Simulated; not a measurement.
# S4Rb4Mn2, PBE: a self-consistent calculation at fixed positions

Program: an electronic-structure code (development build), plane waves with its own PAW datasets. The cell is strained, with displaced atoms. It was generated, and needn't be a real material.

## Input

Lengths are in Å, energies in eV and positions fractional. Keys for the starting density, mixing and convergence are left out.

```yaml
crystal:
  lattice:
    - [-0.044596, 0.070222, 6.243578]
    - [7.102529, 0.021627, -0.050434]
    - [3.593522, 6.562446, -3.073716]
  atoms:
    - { symbol: S, position: [0.949607, 0.321848, 0.787904] }
    - { symbol: S, position: [0.139668, 0.709988, 0.222503] }
    - { symbol: S, position: [0.542493, 0.105875, 0.205503] }
    - { symbol: S, position: [0.440021, 0.873242, 0.848532] }
    - { symbol: Rb, position: [0.145035, 0.211269, 0.275474] }
    - { symbol: Rb, position: [0.856895, 0.794882, 0.688133] }
    - { symbol: Rb, position: [0.352533, 0.50981, 0.677014] }
    - { symbol: Rb, position: [0.631288, 0.518352, 0.314063] }
    - { symbol: Mn, position: [0.260955, 0.017484, 0.996647], spin: 4.5 }
    - { symbol: Mn, position: [0.797469, 0.99133, 0.012729], spin: -4.5 }
kpoints:
  mp_grid: { grid: [3, 3, 3], shift: [0.5, 0.5, 0.5] }
magnetization:
  spin_polarized: true
  magnetic_field: 4.34
scf:
  occupations: { method: gaussian, width: 0.0428 }
hamiltonian:
  pseudopotentials: { kind: paw }
  xc: pbe
basis:
  ecutwfc: 420
```

## Result

- Free energy: -24484.1211 eV per cell, -2448.4121 eV per atom (its zero depends on the PAW datasets)
- Energy extrapolated to zero smearing: -24484.1211 eV per cell
- Valence electrons: 90
- k-points at the start of the run: 14
- Spin: collinear
- Total spin moment of the cell: about 0.0 μB

Electrons near each atom are the smooth valence density's integral over a sphere (radii in Å: S 1.32, Rb 1.40, Mn 1.40). The spheres may overlap, only waves up to 11 Å⁻¹ are summed, and the values aren't ionic charges. The spin moments are the program's own, from other spheres that don't overlap.

| Atom | Electrons | Spin moment, μB |
|---|---|---|
| S 1 | 5.35 | 0.02 |
| S 2 | 5.37 | 0.00 |
| S 3 | 5.37 | 0.04 |
| S 4 | 5.32 | 0.00 |
| Rb 5 | 7.49 | 0.00 |
| Rb 6 | 7.47 | 0.01 |
| Rb 7 | 7.50 | 0.00 |
| Rb 8 | 7.50 | 0.00 |
| Mn 9 | 14.37 | 3.67 |
| Mn 10 | 13.96 | -3.97 |

Long-wave Fourier components of the smooth valence density, as its integral over the cell times exp(-iG·r), in electrons:

| h k l | d, Å | Re | Im |
|---|---|---|---|
| 0 0 1 | 6.585 | 23.8 | -2.30 |
| 0 1 1 | 6.268 | 24.8 | -4.17 |
| 0 1 0 | 6.235 | 20.4 | 1.29 |
| 1 0 0 | 5.690 | 1.09 | -3.86 |
| 1 0 -1 | 5.592 | 3.95 | -4.72 |
| 1 -1 -1 | 4.722 | 4.22 | 0.27 |
| 1 1 0 | 4.655 | -1.35 | -1.65 |
| 1 -1 0 | 3.861 | 8.48 | 1.58 |
| 1 1 1 | 3.839 | -3.91 | -4.18 |
| 1 -1 -2 | 3.814 | -0.94 | 1.53 |
| 1 1 -1 | 3.765 | 0.86 | -1.44 |
| 0 1 2 | 3.745 | 30.5 | -0.45 |
| 0 1 -1 | 3.724 | 35.1 | 0.44 |
| 1 0 1 | 3.630 | 0.65 | -0.12 |

This state isn't known to be the ground state.
